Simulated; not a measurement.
# Ge4Rh8, a composed functional: a self-consistent calculation at fixed positions

Program: an electronic-structure code (development build), plane waves with its own PAW datasets. The cell is strained, with displaced atoms. It was generated, and needn't be a real material.

## Input

Lengths are in Å, energies in eV and positions fractional. Keys for the starting density, mixing and convergence are left out.

```yaml
crystal:
  lattice:
    - [7.407109, -0.086792, 0.066312]
    - [-0.062371, 5.564484, -0.040884]
    - [0.03504, -0.030062, 4.22124]
  atoms:
    - { symbol: Ge, position: [0.601749, 0.719768, 0.24375] }
    - { symbol: Ge, position: [0.399219, 0.285376, 0.736323] }
    - { symbol: Ge, position: [0.107954, 0.790083, 0.739292] }
    - { symbol: Ge, position: [0.890587, 0.211472, 0.23484] }
    - { symbol: Rh, position: [0.213333, 0.024254, 0.247735] }
    - { symbol: Rh, position: [0.78972, 0.975227, 0.745998] }
    - { symbol: Rh, position: [0.707366, 0.47428, 0.742332] }
    - { symbol: Rh, position: [0.301061, 0.528398, 0.245763] }
    - { symbol: Rh, position: [0.575871, 0.161001, 0.252336] }
    - { symbol: Rh, position: [0.435075, 0.835768, 0.745739] }
    - { symbol: Rh, position: [0.071328, 0.3373, 0.751947] }
    - { symbol: Rh, position: [0.933463, 0.657977, 0.264427] }
kpoints:
  mp_grid: { grid: [3, 3, 4], shift: [0.0, 0.5, 0.5] }
magnetization:
  spin_polarized: false
scf:
  occupations: { method: fermi_dirac }
  lower_state_search: "off"
hamiltonian:
  pseudopotentials: { kind: paw }
  xc: { exchange: { pbe: 0.44, rpbe: 0.56 }, correlation: lyp }
basis:
  ecutwfc: 420
```

## Result

- Free energy: -68429.8491 eV per cell, -5702.4874 eV per atom (its zero depends on the PAW datasets)
- Energy extrapolated to zero smearing: -68429.6864 eV per cell
- Valence electrons: 192
- k-points at the start of the run: 18
- Spin: not polarised

Electrons near each atom are the smooth valence density's integral over a sphere (radii in Å: Ge 1.40, Rh 1.40). The spheres may overlap, only waves up to 11 Å⁻¹ are summed, and the values aren't ionic charges.

| Atom | Electrons |
|---|---|
| Ge 1 | 13.37 |
| Ge 2 | 13.32 |
| Ge 3 | 13.31 |
| Ge 4 | 13.37 |
| Rh 5 | 16.31 |
| Rh 6 | 16.35 |
| Rh 7 | 16.34 |
| Rh 8 | 16.35 |
| Rh 9 | 16.54 |
| Rh 10 | 16.51 |
| Rh 11 | 16.42 |
| Rh 12 | 16.44 |

Long-wave Fourier components of the smooth valence density, as its integral over the cell times exp(-iG·r), in electrons:

| h k l | d, Å | Re | Im |
|---|---|---|---|
| 1 0 0 | 7.405 | -2.24 | 0.87 |
| 0 1 0 | 5.563 | 0.69 | 0.27 |
| 1 -1 0 | 4.497 | -5.07 | 1.09 |
| 1 1 0 | 4.400 | -2.36 | -0.19 |
| 0 0 1 | 4.220 | -2.25 | 0.02 |
| 2 0 0 | 3.702 | -0.19 | -0.06 |
| 1 0 1 | 3.694 | -0.40 | 0.51 |
| 1 0 -1 | 3.640 | 0.80 | -0.40 |
| 0 1 -1 | 3.385 | 0.19 | -1.25 |
| 0 1 1 | 3.340 | 0.92 | -1.61 |
| 2 -1 0 | 3.115 | -6.50 | -3.03 |
| 1 -1 1 | 3.111 | -1.55 | 5.08 |
| 2 1 0 | 3.050 | 2.90 | -0.15 |
| 1 1 -1 | 3.047 | -0.79 | -1.54 |

This state isn't known to be the ground state.
